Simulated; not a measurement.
# Rh4Si4, PBE: a self-consistent calculation at fixed positions

Program: an electronic-structure code (development build), plane waves with its own PAW datasets. The cell is a slab in vacuum. It was generated, and needn't be a real material.

## Input

Lengths are in Å, energies in eV and positions fractional. Keys for the starting density, mixing and convergence are left out.

```yaml
crystal:
  lattice:
    - [4.573048, 0.0, 0.0]
    - [-0.052472, 5.368343, 0.0]
    - [0.0, 0.0, 14.574211]
  atoms:
    - { symbol: Rh, position: [0.833033, 0.353287, 0.184132] }
    - { symbol: Rh, position: [0.333266, 0.708499, 0.214222] }
    - { symbol: Rh, position: [0.140733, 0.006004, 0.079098] }
    - { symbol: Rh, position: [0.645191, 0.663496, 0.057354] }
    - { symbol: Si, position: [0.828127, 0.85324, 0.190099] }
    - { symbol: Si, position: [0.358793, 0.180134, 0.20847] }
    - { symbol: Si, position: [0.117505, 0.506021, 0.079313] }
    - { symbol: Si, position: [0.638772, 0.181391, 0.046397] }
kpoints:
  mp_grid: { grid: [4, 4, 1], shift: [0.0, 0.0, 0.0] }
magnetization:
  spin_polarized: false
scf:
  occupations: { method: fermi_dirac }
  lower_state_search: "off"
hamiltonian:
  pseudopotentials: { kind: paw }
  xc: pbe
basis:
  ecutwfc: 420
```

## Result

- Free energy: -28155.4186 eV per cell, -3519.4273 eV per atom (its zero depends on the PAW datasets)
- Energy extrapolated to zero smearing: -28155.3408 eV per cell
- Valence electrons: 84
- k-points at the start of the run: 10
- Spin: not polarised

Electrons near each atom are the smooth valence density's integral over a sphere (radii in Å: Rh 1.40, Si 1.40). The spheres may overlap, only waves up to 11 Å⁻¹ are summed, and the values aren't ionic charges.

| Atom | Electrons |
|---|---|
| Rh 1 | 16.70 |
| Rh 2 | 16.40 |
| Rh 3 | 16.59 |
| Rh 4 | 16.47 |
| Si 5 | 3.82 |
| Si 6 | 3.57 |
| Si 7 | 3.93 |
| Si 8 | 3.44 |

Long-wave Fourier components of the smooth valence density, as its integral over the cell times exp(-iG·r), in electrons:

| h k l | d, Å | Re | Im |
|---|---|---|---|
| 0 0 1 | 14.574 | 49.9 | -55.3 |
| 0 0 2 | 7.287 | -5.08 | -49.9 |
| 0 1 0 | 5.368 | -4.34 | 11.8 |
| 0 1 1 | 5.037 | 7.12 | 13.3 |
| 0 1 -1 | 5.037 | -5.14 | 1.77 |
| 0 0 3 | 4.858 | -16.7 | -12.6 |
| 1 0 0 | 4.573 | 0.23 | 0.73 |
| 1 0 1 | 4.363 | -0.81 | 2.71 |
| 1 0 -1 | 4.363 | 3.04 | 4.22 |
| 0 1 2 | 4.322 | 12.8 | 3.58 |
| 0 1 -2 | 4.322 | 4.41 | 1.97 |
| 1 0 2 | 3.873 | 2.01 | 1.25 |
| 1 0 -2 | 3.873 | -1.73 | 9.18 |
| 0 0 4 | 3.644 | 3.72 | -1.42 |

This state isn't known to be the ground state.
